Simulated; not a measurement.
# Hg6P2, PBE: a self-consistent calculation at fixed positions

Program: an electronic-structure code (development build), plane waves with its own PAW datasets. The cell is a known structure type with other elements put in, then strained and with its atoms displaced. It was generated, and needn't be a real material.

## Input

Lengths are in Å, energies in eV and positions fractional. Keys for the starting density, mixing and convergence are left out.

```yaml
crystal:
  lattice:
    - [5.045524, 0.008363, 0.023732]
    - [-2.515519, 4.384603, -0.006114]
    - [0.041676, 0.011664, 8.787558]
  atoms:
    - { symbol: Hg, position: [0.990137, 0.974009, 0.185099] }
    - { symbol: Hg, position: [0.995309, 0.016644, 0.772564] }
    - { symbol: P, position: [0.334941, 0.649314, 0.283512] }
    - { symbol: P, position: [0.690944, 0.331437, 0.714479] }
    - { symbol: Hg, position: [0.347232, 0.688553, 0.559417] }
    - { symbol: Hg, position: [0.67598, 0.360724, 0.421594] }
    - { symbol: Hg, position: [0.300227, 0.656573, 0.964321] }
    - { symbol: Hg, position: [0.651308, 0.320741, 0.038055] }
kpoints:
  mp_grid: { grid: [4, 4, 2], shift: [0.5, 0.0, 0.0] }
magnetization:
  spin_polarized: false
scf:
  occupations: { method: fermi_dirac }
  lower_state_search: "off"
hamiltonian:
  pseudopotentials: { kind: paw }
  xc: pbe
basis:
  ecutwfc: 420
```

## Result

- Free energy: -84388.9909 eV per cell, -10548.6239 eV per atom (its zero depends on the PAW datasets)
- Energy extrapolated to zero smearing: -84388.9064 eV per cell
- Valence electrons: 130
- k-points at the start of the run: 16
- Spin: not polarised

Electrons near each atom are the smooth valence density's integral over a sphere (radii in Å: Hg 1.40, P 1.39). The spheres may overlap, only waves up to 11 Å⁻¹ are summed, and the values aren't ionic charges.

| Atom | Electrons |
|---|---|
| Hg 1 | 18.48 |
| Hg 2 | 18.46 |
| P 3 | 4.22 |
| P 4 | 4.15 |
| Hg 5 | 18.57 |
| Hg 6 | 18.52 |
| Hg 7 | 18.54 |
| Hg 8 | 18.54 |

Long-wave Fourier components of the smooth valence density, as its integral over the cell times exp(-iG·r), in electrons:

| h k l | d, Å | Re | Im |
|---|---|---|---|
| 0 0 1 | 8.787 | 10.7 | -0.98 |
| 0 0 2 | 4.394 | 16.9 | -5.13 |
| 0 1 0 | 4.389 | -3.64 | 2.11 |
| 1 0 0 | 4.380 | -1.35 | 0.68 |
| 1 -1 0 | 4.368 | -4.09 | -1.68 |
| 1 0 1 | 3.935 | 22.0 | 0.50 |
| 0 1 1 | 3.930 | -0.28 | 0.67 |
| 0 1 -1 | 3.922 | 16.2 | -6.54 |
| 1 -1 1 | 3.922 | -10.3 | -1.36 |
| 1 0 -1 | 3.905 | -3.05 | -4.60 |
| 1 -1 -1 | 3.901 | 20.9 | -1.14 |
| 1 0 2 | 3.117 | -43.3 | -8.09 |
| 0 1 2 | 3.109 | -31.7 | -7.29 |
| 1 -1 2 | 3.108 | -35.1 | -6.17 |

This state isn't known to be the ground state.
